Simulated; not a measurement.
# FeW, r2SCAN with spin-orbit coupling: a self-consistent calculation at fixed positions

Program: an electronic-structure code (development build), plane waves with its own PAW datasets. The cell is a known structure type with other elements put in, then strained and with its atoms displaced. It was generated, and needn't be a real material.

## Input

Lengths are in Å, energies in eV and positions fractional. Keys for the starting density, mixing and convergence are left out.

```yaml
crystal:
  lattice:
    - [3.064646, -0.073126, 0.042301]
    - [-0.073126, 3.036628, 0.030922]
    - [0.042301, 0.030922, 3.016495]
  atoms:
    - { symbol: Fe, position: [0.497339, 0.590701, 0.537654] }
    - { symbol: W, position: [0.992684, 0.061781, 0.012183] }
kpoints:
  mp_grid: { grid: [6, 6, 6], shift: [0.5, 0.5, 0.5] }
magnetization:
  noncollinear: true
  spin_orbit: true
scf:
  occupations: { method: fermi_dirac }
hamiltonian:
  pseudopotentials: { kind: paw_fr }
  xc: r2scan
basis:
  ecutwfc: 500
```

## Result

- Free energy: -14856.3331 eV per cell, -7428.1665 eV per atom (its zero depends on the PAW datasets)
- Energy extrapolated to zero smearing: -14856.2562 eV per cell
- Valence electrons: 30
- k-points at the start of the run: 108
- Spin: spinor wavefunctions, with every site's spin moment under 0.01 μB

Electrons near each atom are the smooth valence density's integral over a sphere (radii in Å: Fe 1.40, W 1.40). The spheres may overlap, only waves up to 11 Å⁻¹ are summed, and the values aren't ionic charges.

| Atom | Electrons |
|---|---|
| Fe 1 | 16.15 |
| W 2 | 12.48 |

Long-wave Fourier components of the smooth valence density, as its integral over the cell times exp(-iG·r), in electrons:

| h k l | d, Å | Re | Im |
|---|---|---|---|
| 1 0 0 | 3.061 | -4.13 | 0.16 |
| 0 1 0 | 3.034 | -2.86 | 3.46 |
| 0 0 1 | 3.015 | -3.86 | 2.17 |
| 1 -1 0 | 2.209 | 11.9 | 7.04 |
| 1 0 1 | 2.179 | 13.4 | -2.12 |
| 0 1 1 | 2.162 | 10.2 | -8.50 |
| 1 0 -1 | 2.118 | 12.8 | 2.74 |
| 0 1 -1 | 2.116 | 12.4 | -4.20 |
| 1 1 0 | 2.104 | 11.5 | -6.03 |
| 1 -1 1 | 1.786 | -4.10 | -1.47 |
| 1 -1 -1 | 1.778 | -2.38 | -3.92 |
| 1 1 1 | 1.754 | -2.43 | 3.95 |
| 1 1 -1 | 1.698 | -4.01 | 1.46 |
| 2 0 0 | 1.530 | 8.02 | 0.38 |

A later search on this cell and these settings reached a state 419 meV per atom lower, so the state above isn't the ground state.
